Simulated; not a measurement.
# Ba2Zr2F11, PBE: a self-consistent calculation at fixed positions

Program: an electronic-structure code (development build), plane waves with its own PAW datasets. The cell is a crystal's, with a point defect. It was generated, and needn't be a real material.

## Input

Lengths are in Å, energies in eV and positions fractional. Keys for the starting density, mixing and convergence are left out.

```yaml
crystal:
  lattice:
    - [3.709874, 5.680533, -0.018799]
    - [3.767106, -5.71924, -0.004749]
    - [0.016895, 0.006818, -5.449449]
  atoms:
    - { symbol: Ba, position: [0.261598, 0.761675, 0.558331] }
    - { symbol: Ba, position: [0.755147, 0.257266, 0.453553] }
    - { symbol: Zr, position: [0.255962, 0.255671, 0.987633] }
    - { symbol: Zr, position: [0.751991, 0.751506, 0.999063] }
    - { symbol: F, position: [0.431746, 0.558066, 0.845565] }
    - { symbol: F, position: [0.057388, 0.922979, 0.830485] }
    - { symbol: F, position: [0.921151, 0.064575, 0.154864] }
    - { symbol: F, position: [0.671122, 0.921932, 0.745823] }
    - { symbol: F, position: [0.82251, 0.579468, 0.744372] }
    - { symbol: F, position: [0.933418, 0.664726, 0.251593] }
    - { symbol: F, position: [0.57472, 0.829668, 0.236611] }
    - { symbol: F, position: [0.328558, 0.071674, 0.244134] }
    - { symbol: F, position: [0.173038, 0.417631, 0.243258] }
    - { symbol: F, position: [0.071104, 0.333333, 0.732085] }
    - { symbol: F, position: [0.434015, 0.176097, 0.757467] }
kpoints:
  mp_grid: { grid: [3, 3, 4], shift: [0.5, 0.0, 0.5] }
magnetization:
  spin_polarized: false
scf:
  occupations: { method: fermi_dirac }
  lower_state_search: "off"
hamiltonian:
  pseudopotentials: { kind: paw }
  xc: pbe
basis:
  ecutwfc: 420
```

## Result

- Free energy: -29183.1321 eV per cell, -1945.5421 eV per atom (its zero depends on the PAW datasets)
- Energy extrapolated to zero smearing: -29183.0634 eV per cell
- Valence electrons: 121
- k-points at the start of the run: 18
- Spin: not polarised

Electrons near each atom are the smooth valence density's integral over a sphere (radii in Å: Ba 1.40, Zr 1.40, F 0.96). The spheres may overlap, only waves up to 11 Å⁻¹ are summed, and the values aren't ionic charges.

| Atom | Electrons |
|---|---|
| Ba 1 | 7.37 |
| Ba 2 | 7.37 |
| Zr 3 | 10.37 |
| Zr 4 | 10.43 |
| F 5 | 6.77 |
| F 6 | 6.76 |
| F 7 | 6.75 |
| F 8 | 6.76 |
| F 9 | 6.76 |
| F 10 | 6.73 |
| F 11 | 6.77 |
| F 12 | 6.73 |
| F 13 | 6.75 |
| F 14 | 6.74 |
| F 15 | 6.77 |

Long-wave Fourier components of the smooth valence density, as its integral over the cell times exp(-iG·r), in electrons:

| h k l | d, Å | Re | Im |
|---|---|---|---|
| 0 1 0 | 6.281 | 5.44 | 2.82 |
| 1 0 0 | 6.223 | 5.30 | -1.65 |
| 1 -1 0 | 5.700 | 16.1 | 4.84 |
| 0 0 1 | 5.449 | 16.0 | 6.89 |
| 0 1 1 | 4.124 | 3.74 | -2.99 |
| 1 0 1 | 4.113 | 0.17 | -6.00 |
| 0 1 -1 | 4.108 | 2.30 | 6.48 |
| 1 0 -1 | 4.086 | 2.33 | 3.33 |
| 1 -1 1 | 3.944 | 35.5 | 7.28 |
| 1 -1 -1 | 3.934 | 26.7 | -1.97 |
| 1 1 0 | 3.738 | -26.2 | 1.36 |
| 1 -2 0 | 3.401 | -0.06 | -5.12 |
| 2 -1 0 | 3.373 | 0.93 | -4.69 |
| 0 2 0 | 3.141 | -7.68 | -1.17 |

This state isn't known to be the ground state.
